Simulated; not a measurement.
# Sr2Rh2Ga8, a composed functional: a self-consistent calculation at fixed positions

Program: an electronic-structure code (development build), plane waves with its own PAW datasets. The cell is a known structure type with other elements put in, then strained and with its atoms displaced. It was generated, and needn't be a real material.

## Input

Lengths are in Å, energies in eV and positions fractional. Keys for the starting density, mixing and convergence are left out.

```yaml
crystal:
  lattice:
    - [0.219514, 6.047673, 0.05184]
    - [6.113499, 0.219514, 0.04995]
    - [3.123421, 3.088877, -5.395578]
  atoms:
    - { symbol: Sr, position: [0.002039, 0.989105, 0.010367] }
    - { symbol: Sr, position: [0.506116, 0.499212, 0.00446] }
    - { symbol: Rh, position: [0.256182, 0.243144, 0.497282] }
    - { symbol: Rh, position: [0.762015, 0.753783, 0.494594] }
    - { symbol: Ga, position: [0.715109, 0.531701, 0.266485] }
    - { symbol: Ga, position: [0.516853, 0.022434, 0.265281] }
    - { symbol: Ga, position: [0.023571, 0.202083, 0.266163] }
    - { symbol: Ga, position: [0.205846, 0.708917, 0.263422] }
    - { symbol: Ga, position: [0.797566, 0.300828, 0.730033] }
    - { symbol: Ga, position: [0.981148, 0.79121, 0.732162] }
    - { symbol: Ga, position: [0.467028, 0.977323, 0.735639] }
    - { symbol: Ga, position: [0.301807, 0.472029, 0.729962] }
kpoints:
  mp_grid: { grid: [4, 4, 4], shift: [0.0, 0.0, 0.0] }
magnetization:
  spin_polarized: false
scf:
  occupations: { method: tetrahedron }
  lower_state_search: "off"
hamiltonian:
  pseudopotentials: { kind: paw }
  xc: { exchange: { rpbe: 0.31, rpw86: 0.69 }, correlation: pbe }
basis:
  ecutwfc: 420
```

## Result

- Free energy: -50456.5515 eV per cell, -4204.7126 eV per atom (its zero depends on the PAW datasets)
- Valence electrons: 158
- k-points at the start of the run: 36
- Spin: not polarised

Electrons near each atom are the smooth valence density's integral over a sphere (radii in Å: Sr 1.40, Rh 1.40, Ga 1.40). The spheres may overlap, only waves up to 11 Å⁻¹ are summed, and the values aren't ionic charges.

| Atom | Electrons |
|---|---|
| Sr 1 | 8.72 |
| Sr 2 | 8.66 |
| Rh 3 | 16.64 |
| Rh 4 | 16.68 |
| Ga 5 | 12.14 |
| Ga 6 | 12.19 |
| Ga 7 | 12.13 |
| Ga 8 | 12.26 |
| Ga 9 | 12.18 |
| Ga 10 | 12.13 |
| Ga 11 | 12.19 |
| Ga 12 | 12.08 |

Long-wave Fourier components of the smooth valence density, as its integral over the cell times exp(-iG·r), in electrons:

| h k l | d, Å | Re | Im |
|---|---|---|---|
| 0 0 1 | 5.445 | -23.6 | -1.55 |
| 0 1 0 | 5.357 | 0.96 | 1.10 |
| 1 0 0 | 5.315 | 0.99 | -1.05 |
| 0 1 1 | 5.289 | 0.72 | -0.63 |
| 1 0 1 | 5.244 | -0.02 | -0.91 |
| 1 1 1 | 4.454 | 15.9 | 0.02 |
| 1 -1 0 | 4.144 | 15.0 | -4.74 |
| 1 1 0 | 3.487 | -10.8 | -0.46 |
| 1 1 2 | 3.410 | -9.90 | -0.27 |
| 1 -1 -1 | 3.299 | -11.5 | 1.97 |
| 1 -1 1 | 3.297 | -10.2 | 0.06 |
| 0 1 -1 | 3.141 | -1.31 | 1.70 |
| 1 0 -1 | 3.133 | -1.37 | 0.86 |
| 0 1 2 | 3.099 | 0.06 | 0.22 |

This state isn't known to be the ground state.
